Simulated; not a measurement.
# Se2U2, PBE: a self-consistent calculation at fixed positions

Program: an electronic-structure code (development build), plane waves with its own PAW datasets. The cell matches entry 1538957 of the Crystallography Open Database, at 1.019 times its volume per atom.

## Input

Lengths are in Å, energies in eV and positions fractional. Keys for the starting density, mixing and convergence are left out.

```yaml
crystal:
  lattice:
    - [2.888837, 2.888837, 5.777674]
    - [-2.888837, 2.888837, 0.0]
    - [2.888837, 2.888837, 0.0]
  atoms:
    - { symbol: Se, position: [0.0, 0.0, 0.0] }
    - { symbol: Se, position: [0.5, 0.5, 0.0] }
    - { symbol: U, position: [0.0, 0.5, 0.5] }
    - { symbol: U, position: [0.5, 0.0, 0.5] }
kpoints:
  mp_grid: { grid: [3, 5, 5], shift: [0.0, 0.5, 0.5] }
magnetization:
  spin_polarized: true
scf:
  occupations: { method: fermi_dirac }
hamiltonian:
  pseudopotentials: { kind: paw }
  xc: pbe
basis:
  ecutwfc: 420
```

## Result

- Free energy: -39123.3304 eV per cell, -9780.8326 eV per atom (its zero depends on the PAW datasets)
- Energy extrapolated to zero smearing: -39123.1284 eV per cell
- Valence electrons: 60
- k-points at the start of the run: 24
- Spin: collinear
- Total spin moment of the cell: about 5.3 μB

Electrons near each atom are the smooth valence density's integral over a sphere (radii in Å: Se 1.40, U 1.40). The spheres may overlap, only waves up to 11 Å⁻¹ are summed, and the values aren't ionic charges. The spin moments are the program's own, from other spheres that don't overlap.

| Atom | Electrons | Spin moment, μB |
|---|---|---|
| Se 1 | 15.30 | -0.03 |
| Se 2 | 15.30 | -0.03 |
| U 3 | 10.91 | 2.19 |
| U 4 | 10.91 | 2.19 |

Long-wave Fourier components of the smooth valence density, as the integral over the cell of the density times exp(-iG·r), in electrons:

| h k l | d, Å | Re | Im |
|---|---|---|---|
| 0 0 1 | 3.336 | 10.3 | 0.00 |
| 1 -1 0 | 3.336 | 10.3 | 0.00 |
| 2 0 1 | 3.336 | 10.3 | 0.00 |
| 1 1 0 | 3.336 | 10.3 | 0.00 |
| 1 1 1 | 2.889 | 31.5 | 0.00 |
| 1 -1 1 | 2.889 | 31.5 | 0.00 |
| 2 0 0 | 2.889 | 31.5 | 0.00 |
| 1 -1 -1 | 2.043 | 20.4 | 0.00 |
| 0 2 0 | 2.043 | 20.4 | 0.00 |
| 1 1 -1 | 2.043 | 20.4 | 0.00 |
| 2 0 2 | 2.043 | 20.4 | 0.00 |
| 3 1 1 | 2.043 | 20.4 | 0.00 |
| 3 -1 1 | 2.043 | 20.4 | 0.00 |
| 0 2 1 | 1.742 | 11.0 | 0.00 |

This state isn't known to be the ground state. An open f shell has many self-consistent states, and a run often ends in a higher one.
